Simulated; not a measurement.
# PbFeF2, PBE with spin-orbit coupling: a self-consistent calculation at fixed positions

Program: an electronic-structure code (development build), plane waves with its own PAW datasets. The cell is a known structure type with other elements put in, at an estimated volume. It was generated, and needn't be a real material.

## Input

Lengths are in Å, energies in eV and positions fractional. Keys for the starting density, mixing and convergence are left out.

```yaml
crystal:
  lattice:
    - [4.13524499, 0.0, 0.0]
    - [0.0, 4.13524499, 0.0]
    - [0.0, 0.0, 3.60033513]
  atoms:
    - { symbol: Pb, position: [0.5, 0.5, 0.5] }
    - { symbol: Fe, position: [0.0, 0.0, 0.0], spin: 4, spin_axis: [0.35849, 0.87224, 0.33269] }
    - { symbol: F, position: [0.5, 0.0, 0.0] }
    - { symbol: F, position: [0.0, 0.5, 0.0] }
kpoints:
  mp_grid: { grid: [4, 4, 5], shift: [0.5, 0.5, 0.0] }
magnetization:
  noncollinear: true
  spin_orbit: true
scf:
  occupations: { method: fermi_dirac }
hamiltonian:
  pseudopotentials: { kind: paw_fr }
  xc: pbe
basis:
  ecutwfc: 420
```

## Result

- Free energy: -18040.6514 eV per cell, -4510.1628 eV per atom (its zero depends on the PAW datasets)
- Energy extrapolated to zero smearing: -18040.5832 eV per cell
- Valence electrons: 44
- k-points at the start of the run: 40
- Spin: spinor wavefunctions
- Total spin moment of the cell: about (1.3, 2.9, 0.0) μB

Electrons near each atom are the smooth valence density's integral over a sphere (radii in Å: Pb 1.40, Fe 1.40, F 0.96). The spheres may overlap, only waves up to 11 Å⁻¹ are summed, and the values aren't ionic charges. The spin moments are the program's own, under a smooth weight round each atom that overlaps its neighbours', so an atom can show some of a neighbour's spin and they needn't add up to the total.

| Atom | Electrons | Spin moment (x, y, z), μB |
|---|---|---|
| Pb 1 | 11.91 | -0.01, -0.03, 0.00 |
| Fe 2 | 15.30 | 1.22, 2.79, 0.00 |
| F 3 | 6.71 | 0.09, 0.21, 0.00 |
| F 4 | 6.71 | 0.09, 0.21, 0.00 |

Long-wave Fourier components of the smooth valence density, as its integral over the cell times exp(-iG·r), in electrons:

| h k l | d, Å | Re | Im |
|---|---|---|---|
| 0 1 0 | 4.135 | 3.43 | 0.00 |
| 1 0 0 | 4.135 | 3.43 | 0.00 |
| 0 0 1 | 3.600 | 15.2 | 0.00 |
| 1 1 0 | 2.924 | 7.76 | 0.00 |
| 1 -1 0 | 2.924 | 7.76 | 0.00 |
| 0 1 1 | 2.715 | 17.4 | 0.00 |
| 0 1 -1 | 2.715 | 17.4 | 0.00 |
| 1 0 1 | 2.715 | 17.4 | 0.00 |
| 1 0 -1 | 2.715 | 17.4 | 0.00 |
| 1 1 1 | 2.270 | -4.84 | 0.00 |
| 1 1 -1 | 2.270 | -4.84 | 0.00 |
| 1 -1 1 | 2.270 | -4.84 | 0.00 |
| 1 -1 -1 | 2.270 | -4.84 | 0.00 |
| 0 2 0 | 2.068 | 21.6 | 0.00 |

This state isn't known to be the ground state.
